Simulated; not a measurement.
# O8Na4Mn4, PBE +U: a self-consistent calculation at fixed positions

Program: an electronic-structure code (development build), plane waves with its own PAW datasets. The cell matches entry 1527537 of the Crystallography Open Database, at 0.993 times its volume per atom.

## Input

Lengths are in Å, energies in eV and positions fractional. Keys for the starting density, mixing and convergence are left out.

```yaml
crystal:
  lattice:
    - [5.70545794, 0.0, 0.0]
    - [0.0, 6.32409801, 0.0]
    - [0.0, 0.0, 4.77450441]
  atoms:
    - { symbol: O, position: [0.125, 0.172, 0.75], spin: 0.0 }
    - { symbol: O, position: [0.625, 0.172, 0.75], spin: 0.0 }
    - { symbol: O, position: [0.375, 0.828, 0.25], spin: 0.0 }
    - { symbol: O, position: [0.875, 0.828, 0.25], spin: 0.0 }
    - { symbol: Na, position: [0.125, 0.133, 0.25], spin: 0.0 }
    - { symbol: Na, position: [0.625, 0.133, 0.25], spin: 0.0 }
    - { symbol: Na, position: [0.375, 0.867, 0.75], spin: 0.0 }
    - { symbol: Na, position: [0.875, 0.867, 0.75], spin: 0.0 }
    - { symbol: O, position: [0.125, 0.582, 0.75], spin: 0.0 }
    - { symbol: O, position: [0.625, 0.582, 0.75], spin: 0.0 }
    - { symbol: O, position: [0.375, 0.418, 0.25], spin: 0.0 }
    - { symbol: O, position: [0.875, 0.418, 0.25], spin: 0.0 }
    - { symbol: Mn, position: [0.125, 0.6265, 0.25], spin: 4.5 }
    - { symbol: Mn, position: [0.625, 0.6265, 0.25], spin: -4.5 }
    - { symbol: Mn, position: [0.375, 0.3735, 0.75], spin: 4.5 }
    - { symbol: Mn, position: [0.875, 0.3735, 0.75], spin: -4.5 }
kpoints:
  mp_grid: { grid: [3, 3, 4], shift: [0.0, 0.0, 0.0] }
magnetization:
  spin_polarized: true
scf:
  occupations: { method: fermi_dirac }
hamiltonian:
  pseudopotentials: { kind: paw }
  xc: pbe
  hubbard:
    projectors: all-electron-ortho-atomic
    sites: [{ species: Mn, l: d, u_eff: 2.51 }]
basis:
  ecutwfc: 420
```

## Result

- Free energy: -26083.5499 eV per cell, -1630.2219 eV per atom (its zero depends on the PAW datasets)
- Energy extrapolated to zero smearing: -26083.5497 eV per cell
- Valence electrons: 144
- k-points at the start of the run: 15
- Spin: collinear
- Total spin moment of the cell: about 0.0 μB

Electrons near each atom are the smooth valence density's integral over a sphere (radii in Å: O 0.95, Na 1.40, Mn 1.40). The spheres may overlap, only waves up to 11 Å⁻¹ are summed, and the values aren't ionic charges. The spin moments are the program's own, from other spheres that don't overlap.

| Atom | Electrons | Spin moment, μB |
|---|---|---|
| O 1 | 5.72 | 0.00 |
| O 2 | 5.72 | 0.00 |
| O 3 | 5.72 | 0.00 |
| O 4 | 5.72 | 0.00 |
| Na 5 | 8.53 | 0.00 |
| Na 6 | 8.53 | 0.00 |
| Na 7 | 8.53 | 0.00 |
| Na 8 | 8.53 | 0.00 |
| O 9 | 5.72 | 0.08 |
| O 10 | 5.72 | -0.08 |
| O 11 | 5.72 | 0.08 |
| O 12 | 5.72 | -0.08 |
| Mn 13 | 15.05 | 3.22 |
| Mn 14 | 15.05 | -3.22 |
| Mn 15 | 15.05 | 3.22 |
| Mn 16 | 15.05 | -3.22 |

Long-wave Fourier components of the smooth valence density, as its integral over the cell times exp(-iG·r), in electrons:

| h k l | d, Å | Re | Im |
|---|---|---|---|
| 0 1 0 | 6.324 | -24.8 | 0.00 |
| 0 1 1 | 3.811 | 19.3 | 0.00 |
| 0 1 -1 | 3.811 | -19.3 | 0.00 |
| 0 2 0 | 3.162 | -4.42 | 0.00 |
| 0 2 1 | 2.636 | -34.9 | 0.00 |
| 0 2 -1 | 2.636 | 34.9 | 0.00 |
| 2 1 0 | 2.600 | 1.68 | 0.00 |
| 2 -1 0 | 2.600 | -1.68 | 0.00 |
| 2 0 1 | 2.449 | -29.3 | 0.00 |
| 2 0 -1 | 2.449 | 29.3 | 0.00 |
| 0 0 2 | 2.387 | -88.9 | 0.00 |
| 2 1 1 | 2.284 | 2.40 | 0.00 |
| 2 1 -1 | 2.284 | -2.40 | 0.00 |
| 2 -1 1 | 2.284 | 2.40 | 0.00 |

This state isn't known to be the ground state.
